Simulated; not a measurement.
# Y2In4Ag2, PBE: a self-consistent calculation at fixed positions

Program: an electronic-structure code (development build), plane waves with its own PAW datasets. The cell is a known structure type with other elements put in, then strained and with its atoms displaced. It was generated, and needn't be a real material.

## Input

Lengths are in Å, energies in eV and positions fractional. Keys for the starting density, mixing and convergence are left out.

```yaml
crystal:
  lattice:
    - [4.066819, -0.068799, -0.070726]
    - [-0.068799, 4.186258, 0.12366]
    - [-0.17334, 0.303076, 10.332971]
  atoms:
    - { symbol: "Y", position: [0.233702, 0.278423, 0.274196] }
    - { symbol: "Y", position: [0.752984, 0.76336, 0.72519] }
    - { symbol: In, position: [0.218, 0.287016, 0.811799] }
    - { symbol: In, position: [0.712222, 0.790711, 0.165021] }
    - { symbol: Ag, position: [0.706858, 0.29289, 0.993219] }
    - { symbol: Ag, position: [0.260191, 0.749933, 0.992534] }
    - { symbol: In, position: [0.83864, 0.150636, 0.496373] }
    - { symbol: In, position: [0.180779, 0.729594, 0.490601] }
kpoints:
  mp_grid: { grid: [5, 4, 2], shift: [0.0, 0.0, 0.5] }
magnetization:
  spin_polarized: false
scf:
  occupations: { method: fermi_dirac }
  lower_state_search: "off"
hamiltonian:
  pseudopotentials: { kind: paw }
  xc: pbe
basis:
  ecutwfc: 420
```

## Result

- Free energy: -45268.2873 eV per cell, -5658.5359 eV per atom (its zero depends on the PAW datasets)
- Energy extrapolated to zero smearing: -45268.1978 eV per cell
- Valence electrons: 112
- k-points at the start of the run: 20
- Spin: not polarised

Electrons near each atom are the smooth valence density's integral over a sphere (radii in Å: Y 1.40, In 1.40, Ag 1.40). The spheres may overlap, only waves up to 11 Å⁻¹ are summed, and the values aren't ionic charges.

| Atom | Electrons |
|---|---|
| Y 1 | 8.95 |
| Y 2 | 8.99 |
| In 3 | 11.69 |
| In 4 | 11.70 |
| Ag 5 | 18.24 |
| Ag 6 | 18.26 |
| In 7 | 11.90 |
| In 8 | 11.86 |

Long-wave Fourier components of the smooth valence density, as its integral over the cell times exp(-iG·r), in electrons:

| h k l | d, Å | Re | Im |
|---|---|---|---|
| 0 0 1 | 10.315 | 19.7 | 1.42 |
| 0 0 2 | 5.158 | 25.3 | 2.75 |
| 0 1 0 | 4.179 | -0.14 | 2.33 |
| 1 0 0 | 4.064 | 4.54 | -1.11 |
| 0 1 1 | 3.954 | -4.76 | -2.46 |
| 1 0 -1 | 3.824 | -16.6 | -1.32 |
| 0 1 -1 | 3.797 | -10.6 | 2.38 |
| 1 0 1 | 3.739 | -11.3 | 3.51 |
| 0 0 3 | 3.438 | -0.14 | -1.97 |
| 0 1 2 | 3.343 | 16.4 | -0.18 |
| 1 0 -2 | 3.244 | -14.2 | -2.21 |
| 0 1 -2 | 3.159 | -13.6 | 7.30 |
| 1 0 2 | 3.142 | 18.4 | 4.03 |
| 1 -1 0 | 2.961 | -9.75 | 7.47 |

This state isn't known to be the ground state.
